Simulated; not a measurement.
# V, a composed functional: a self-consistent calculation at fixed positions

Program: an electronic-structure code (development build), plane waves with its own PAW datasets. The system is an isolated atom, molecule or cluster in a periodic box.

## Input

Lengths are in Å, energies in eV and positions fractional. Keys for the starting density, mixing and convergence are left out.

```yaml
crystal:
  lattice:
    - [8.231195, 0.0, 0.0]
    - [0.0, 8.640654, 0.0]
    - [0.0, 0.0, 8.934546]
  atoms:
    - { symbol: V, position: [0.5, 0.5, 0.5], spin: 3.0 }
kpoints:
  mp_grid: { grid: [1, 1, 1], shift: [0, 0, 0] }
magnetization:
  spin_polarized: true
scf:
  occupations: { method: gaussian, width: 0.0522 }
hamiltonian:
  pseudopotentials: { kind: paw }
  xc:
    exchange: pbe
    correlation: pbe
    exx: { coeff: 0.414, omega: 0.113 }
basis:
  ecutwfc: 420
```

## Result

- Free energy: -2907.6066 eV per cell, -2907.6066 eV per atom (its zero depends on the PAW datasets)
- Energy extrapolated to zero smearing: -2907.6066 eV per cell
- Valence electrons: 13
- k-points at the start of the run: 1
- Spin: collinear
- Total spin moment of the cell: about 5.0 μB

Electrons near each atom are the smooth valence density's integral over a sphere (radii in Å: V 1.40). The spheres may overlap, only waves up to 11 Å⁻¹ are summed, and the values aren't ionic charges. The spin moments are the program's own, from other spheres that don't overlap.

| Atom | Electrons | Spin moment, μB |
|---|---|---|
| V 1 | 11.73 | 4.96 |

Long-wave Fourier components of the smooth valence density, as its integral over the cell times exp(-iG·r), in electrons:

| h k l | d, Å | Re | Im |
|---|---|---|---|
| 0 0 1 | 8.934 | -12.2 | 0.00 |
| 0 1 0 | 8.641 | -12.1 | 0.00 |
| 1 0 0 | 8.231 | -12.1 | 0.00 |
| 0 1 1 | 6.211 | 11.4 | 0.00 |
| 0 1 -1 | 6.211 | 11.5 | 0.00 |
| 1 0 1 | 6.054 | 11.4 | 0.00 |
| 1 0 -1 | 6.054 | 11.3 | 0.00 |
| 1 1 0 | 5.960 | 11.3 | 0.00 |
| 1 -1 0 | 5.960 | 11.4 | 0.00 |
| 1 1 1 | 4.958 | -10.8 | 0.00 |
| 1 1 -1 | 4.958 | -10.8 | 0.00 |
| 1 -1 1 | 4.958 | -10.9 | 0.00 |
| 1 -1 -1 | 4.958 | -10.8 | 0.00 |
| 0 0 2 | 4.467 | 10.4 | 0.00 |

This state isn't known to be the ground state.
